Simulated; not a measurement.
# Ca2Ni2Ga4, HSE06: a self-consistent calculation at fixed positions

Program: an electronic-structure code (development build), plane waves with its own PAW datasets. The cell matches entry 8103269 of the Crystallography Open Database, at 1.002 times its volume per atom.

## Input

Lengths are in Å, energies in eV and positions fractional. Keys for the starting density, mixing and convergence are left out.

```yaml
crystal:
  lattice:
    - [4.061068, 0.0, 0.0]
    - [2.030534, -5.186123, 0.0]
    - [0.0, 0.0, -6.964804]
  atoms:
    - { symbol: Ca, position: [0.4421, 0.1158, 0.25] }
    - { symbol: Ca, position: [0.5579, 0.8842, 0.75] }
    - { symbol: Ni, position: [0.2814, 0.4372, 0.75] }
    - { symbol: Ni, position: [0.7186, 0.5628, 0.25] }
    - { symbol: Ga, position: [0.1608, 0.6784, 0.4432] }
    - { symbol: Ga, position: [0.8392, 0.3216, 0.9432] }
    - { symbol: Ga, position: [0.8392, 0.3216, 0.5568] }
    - { symbol: Ga, position: [0.1608, 0.6784, 0.0568] }
kpoints:
  mp_grid: { grid: [3, 2, 2], shift: [0, 0, 0] }
magnetization:
  spin_polarized: false
scf:
  occupations: { method: fermi_dirac }
hamiltonian:
  pseudopotentials: { kind: paw }
  xc: hse06
basis:
  ecutwfc: 420
```

## Result

The hybrid ran on the mesh above. Its free energy and density were then corrected to a 5×4×3 mesh, by adding the change that a PBE run showed between the two meshes.

- Free energy: -30448.5618 eV per cell, -3806.0702 eV per atom (its zero depends on the PAW datasets)
- Valence electrons: 108
- k-points at the start of the run: 8
- Spin: not polarised

Electrons near each atom are the smooth valence density's integral over a sphere (radii in Å: Ca 1.40, Ni 1.38, Ga 1.40). The spheres may overlap, only waves up to 11 Å⁻¹ are summed, and the values aren't ionic charges.

| Atom | Electrons |
|---|---|
| Ca 1 | 8.49 |
| Ca 2 | 8.49 |
| Ni 3 | 17.89 |
| Ni 4 | 17.89 |
| Ga 5 | 12.10 |
| Ga 6 | 12.10 |
| Ga 7 | 12.10 |
| Ga 8 | 12.10 |

Long-wave Fourier components of the smooth valence density, as its integral over the cell times exp(-iG·r), in electrons:

| h k l | d, Å | Re | Im |
|---|---|---|---|
| 0 1 0 | 5.186 | -38.1 | 0.00 |
| 0 1 1 | 4.160 | 15.8 | 0.00 |
| 0 1 -1 | 4.160 | -15.8 | 0.00 |
| 1 0 0 | 3.781 | 3.39 | 0.00 |
| 1 1 0 | 3.781 | 3.38 | 0.00 |
| 0 0 2 | 3.482 | -12.2 | 0.00 |
| 1 0 1 | 3.323 | 12.6 | 0.00 |
| 1 0 -1 | 3.323 | -12.6 | 0.00 |
| 1 1 1 | 3.323 | -12.6 | 0.00 |
| 1 1 -1 | 3.323 | 12.6 | 0.00 |
| 0 1 2 | 2.891 | 5.08 | 0.00 |
| 0 1 -2 | 2.891 | 5.08 | 0.00 |
| 1 2 0 | 2.633 | -23.7 | 0.00 |
| 1 -1 0 | 2.633 | -23.7 | 0.00 |

This state isn't known to be the ground state.
